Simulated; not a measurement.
# Ba2Zn2S2O2, PBE: a self-consistent calculation at fixed positions

Program: an electronic-structure code (development build), plane waves with its own PAW datasets. The cell is strained, with displaced atoms. It was generated, and needn't be a real material.

## Input

Lengths are in Å, energies in eV and positions fractional. Keys for the starting density, mixing and convergence are left out.

```yaml
crystal:
  lattice:
    - [3.97906, 0.016304, -0.006707]
    - [1.963081, -6.456109, 0.001299]
    - [0.010355, 0.004428, -6.206502]
  atoms:
    - { symbol: Ba, position: [0.385682, 0.23823, 0.757685] }
    - { symbol: Ba, position: [0.605389, 0.788223, 0.23501] }
    - { symbol: Zn, position: [0.085618, 0.782756, 0.752946] }
    - { symbol: Zn, position: [0.899753, 0.189475, 0.237491] }
    - { symbol: S, position: [0.706717, 0.596102, 0.745163] }
    - { symbol: S, position: [0.295648, 0.383449, 0.22299] }
    - { symbol: O, position: [0.057409, 0.001945, 0.008382] }
    - { symbol: O, position: [0.975442, 0.982251, 0.499594] }
kpoints:
  mp_grid: { grid: [5, 3, 3], shift: [0.0, 0.5, 0.0] }
magnetization:
  spin_polarized: false
scf:
  occupations: { method: fermi_dirac }
  lower_state_search: "off"
hamiltonian:
  pseudopotentials: { kind: paw }
  xc: pbe
basis:
  ecutwfc: 420
```

## Result

- Free energy: -21485.0910 eV per cell, -2685.6364 eV per atom (its zero depends on the PAW datasets)
- Energy extrapolated to zero smearing: -21485.0910 eV per cell
- Valence electrons: 68
- k-points at the start of the run: 23
- Spin: not polarised

Electrons near each atom are the smooth valence density's integral over a sphere (radii in Å: Ba 1.40, Zn 1.40, S 1.32, O 0.95). The spheres may overlap, only waves up to 11 Å⁻¹ are summed, and the values aren't ionic charges.

| Atom | Electrons |
|---|---|
| Ba 1 | 7.38 |
| Ba 2 | 7.39 |
| Zn 3 | 11.45 |
| Zn 4 | 11.66 |
| S 5 | 5.44 |
| S 6 | 5.41 |
| O 7 | 5.65 |
| O 8 | 5.59 |

Long-wave Fourier components of the smooth valence density, as the integral over the cell of the density times exp(-iG·r), in electrons:

| h k l | d, Å | Re | Im |
|---|---|---|---|
| 0 1 0 | 6.464 | 12.1 | 0.39 |
| 0 0 1 | 6.207 | 2.77 | -0.23 |
| 0 1 -1 | 4.480 | 12.7 | 1.76 |
| 0 1 1 | 4.474 | -12.6 | -4.81 |
| 1 0 0 | 3.812 | 15.9 | -0.51 |
| 1 1 0 | 3.794 | 13.8 | 1.64 |
| 1 0 1 | 3.253 | 8.55 | -2.21 |
| 1 0 -1 | 3.243 | -8.79 | -2.99 |
| 1 1 1 | 3.241 | -10.8 | -3.94 |
| 1 1 -1 | 3.233 | 10.6 | -1.66 |
| 0 2 0 | 3.232 | -10.8 | -0.17 |
| 0 0 2 | 3.103 | -20.3 | -2.91 |
| 1 -1 0 | 2.935 | 11.5 | -1.10 |
| 1 2 0 | 2.912 | 9.87 | -1.39 |

This state isn't known to be the ground state.
